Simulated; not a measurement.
# O8Er4Li4, PBEsol: a self-consistent calculation at fixed positions

Program: an electronic-structure code (development build), plane waves with its own PAW datasets. The cell matches entry 4002496 of the Crystallography Open Database, at 1.015 times its volume per atom. It carries a charge of -2 e.

## Input

Lengths are in Å, energies in eV and positions fractional. Keys for the starting density, mixing and convergence are left out.

```yaml
crystal:
  lattice:
    - [6.10651791, 0.0, 0.0]
    - [0.0, 6.19254644, 0.0]
    - [-2.94943177, 0.0, 5.43692251]
  atoms:
    - { symbol: O, position: [0.4555, 0.3924, 0.2617] }
    - { symbol: O, position: [0.5445, 0.8924, 0.2383] }
    - { symbol: O, position: [0.5445, 0.6076, 0.7383] }
    - { symbol: O, position: [0.4555, 0.1076, 0.7617] }
    - { symbol: O, position: [0.9921, 0.1645, 0.1672] }
    - { symbol: O, position: [0.0079, 0.6645, 0.3328] }
    - { symbol: O, position: [0.0079, 0.8355, 0.8328] }
    - { symbol: O, position: [0.9921, 0.3355, 0.6672] }
    - { symbol: Er, position: [0.2376, 0.1311, 0.9851] }
    - { symbol: Er, position: [0.7624, 0.6311, 0.5149] }
    - { symbol: Er, position: [0.7624, 0.8689, 0.0149] }
    - { symbol: Er, position: [0.2376, 0.3689, 0.4851] }
    - { symbol: Li, position: [0.284, 0.649, 0.052] }
    - { symbol: Li, position: [0.716, 0.149, 0.448] }
    - { symbol: Li, position: [0.716, 0.351, 0.948] }
    - { symbol: Li, position: [0.284, 0.851, 0.552] }
kpoints:
  mp_grid: { grid: [4, 3, 4], shift: [0.5, 0.0, 0.5] }
magnetization:
  spin_polarized: false
scf:
  occupations: { method: fermi_dirac }
  lower_state_search: "off"
hamiltonian:
  pseudopotentials: { kind: paw }
  xc: pbesol
total_charge: -2
basis:
  ecutwfc: 420
```

## Result

- Free energy: -53191.3938 eV per cell, -3324.4621 eV per atom (its zero depends on the PAW datasets)
- Energy extrapolated to zero smearing: -53190.3042 eV per cell
- Valence electrons: 150
- k-points at the start of the run: 16
- Spin: not polarised

Electrons near each atom are the smooth valence density's integral over a sphere (radii in Å: O 0.95, Er 1.40, Li 1.40). The spheres may overlap, only waves up to 11 Å⁻¹ are summed, and the values aren't ionic charges.

| Atom | Electrons |
|---|---|
| O 1 | 5.69 |
| O 2 | 5.69 |
| O 3 | 5.69 |
| O 4 | 5.69 |
| O 5 | 5.71 |
| O 6 | 5.71 |
| O 7 | 5.71 |
| O 8 | 5.71 |
| Er 9 | 20.40 |
| Er 10 | 20.40 |
| Er 11 | 20.40 |
| Er 12 | 20.40 |
| Li 13 | 3.28 |
| Li 14 | 3.28 |
| Li 15 | 3.28 |
| Li 16 | 3.28 |

Long-wave Fourier components of the smooth valence density, as the integral over the cell of the density times exp(-iG·r), in electrons:

| h k l | d, Å | Re | Im |
|---|---|---|---|
| 1 0 0 | 5.368 | 4.68 | 0.00 |
| 0 1 1 | 4.086 | 48.3 | 0.00 |
| 0 1 -1 | 4.086 | 48.3 | 0.00 |
| 1 1 0 | 4.056 | -46.0 | 0.00 |
| 1 -1 0 | 4.056 | 46.0 | 0.00 |
| 1 1 -1 | 4.018 | -2.12 | 0.00 |
| 1 -1 -1 | 4.018 | -2.12 | 0.00 |
| 0 2 0 | 3.096 | -11.8 | 0.00 |
| 1 0 -2 | 3.091 | 3.58 | 0.00 |
| 1 1 1 | 2.803 | 16.3 | 0.00 |
| 1 -1 1 | 2.803 | 16.3 | 0.00 |
| 1 1 -2 | 2.766 | -18.2 | 0.00 |
| 1 -1 -2 | 2.766 | 18.2 | 0.00 |
| 2 1 -1 | 2.738 | -21.6 | 0.00 |

This state isn't known to be the ground state. Spin polarisation was switched off, and a magnetic state may lie much lower.
